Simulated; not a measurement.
# Ge4Ca2Be4, PBE: a self-consistent calculation at fixed positions

Program: an electronic-structure code (development build), plane waves with its own PAW datasets. The cell is strained, with displaced atoms. It was generated, and needn't be a real material.

## Input

Lengths are in Å, energies in eV and positions fractional. Keys for the starting density, mixing and convergence are left out.

```yaml
crystal:
  lattice:
    - [4.000723, -0.004948, 0.022755]
    - [-0.004948, 3.970561, 0.04733]
    - [0.056153, 0.116793, 10.168755]
  atoms:
    - { symbol: Ge, position: [0.258387, 0.264197, 0.423188] }
    - { symbol: Ge, position: [0.767178, 0.837824, 0.62504] }
    - { symbol: Ca, position: [0.242709, 0.257377, 0.748439] }
    - { symbol: Ca, position: [0.714228, 0.718562, 0.237941] }
    - { symbol: Be, position: [0.275995, 0.341742, 0.097856] }
    - { symbol: Be, position: [0.711098, 0.756045, 0.903228] }
    - { symbol: Ge, position: [0.696284, 0.215179, 0.018997] }
    - { symbol: Ge, position: [0.283129, 0.766399, 0.992319] }
    - { symbol: Be, position: [0.756952, 0.209109, 0.493782] }
    - { symbol: Be, position: [0.310214, 0.78037, 0.513799] }
kpoints:
  mp_grid: { grid: [5, 5, 2], shift: [0.5, 0.0, 0.5] }
magnetization:
  spin_polarized: false
scf:
  occupations: { method: fermi_dirac }
  lower_state_search: "off"
hamiltonian:
  pseudopotentials: { kind: paw }
  xc: pbe
basis:
  ecutwfc: 420
```

## Result

- Free energy: -21182.4133 eV per cell, -2118.2413 eV per atom (its zero depends on the PAW datasets)
- Energy extrapolated to zero smearing: -21182.3671 eV per cell
- Valence electrons: 84
- k-points at the start of the run: 25
- Spin: not polarised

Electrons near each atom are the smooth valence density's integral over a sphere (radii in Å: Ge 1.40, Ca 1.40, Be 1.31). The spheres may overlap, only waves up to 11 Å⁻¹ are summed, and the values aren't ionic charges.

| Atom | Electrons |
|---|---|
| Ge 1 | 13.28 |
| Ge 2 | 13.23 |
| Ca 3 | 8.50 |
| Ca 4 | 8.46 |
| Be 5 | 2.58 |
| Be 6 | 2.35 |
| Ge 7 | 13.42 |
| Ge 8 | 13.49 |
| Be 9 | 2.44 |
| Be 10 | 2.21 |

Long-wave Fourier components of the smooth valence density, as its integral over the cell times exp(-iG·r), in electrons:

| h k l | d, Å | Re | Im |
|---|---|---|---|
| 0 0 1 | 10.166 | 5.30 | 2.44 |
| 0 0 2 | 5.083 | 18.6 | -5.35 |
| 1 0 0 | 4.000 | -7.42 | -0.60 |
| 0 1 0 | 3.970 | 6.64 | -1.40 |
| 1 0 1 | 3.737 | -5.23 | 5.15 |
| 0 1 1 | 3.728 | -2.14 | 9.63 |
| 1 0 -1 | 3.708 | -7.31 | -1.12 |
| 0 1 -1 | 3.669 | 0.86 | -1.60 |
| 0 0 3 | 3.389 | 22.9 | -5.21 |
| 0 1 2 | 3.165 | 17.4 | -10.8 |
| 1 0 2 | 3.161 | 15.8 | -6.70 |
| 1 0 -2 | 3.127 | -25.5 | -5.21 |
| 0 1 -2 | 3.094 | -8.92 | 0.80 |
| 1 -1 0 | 2.822 | 9.65 | 5.57 |

This state isn't known to be the ground state.
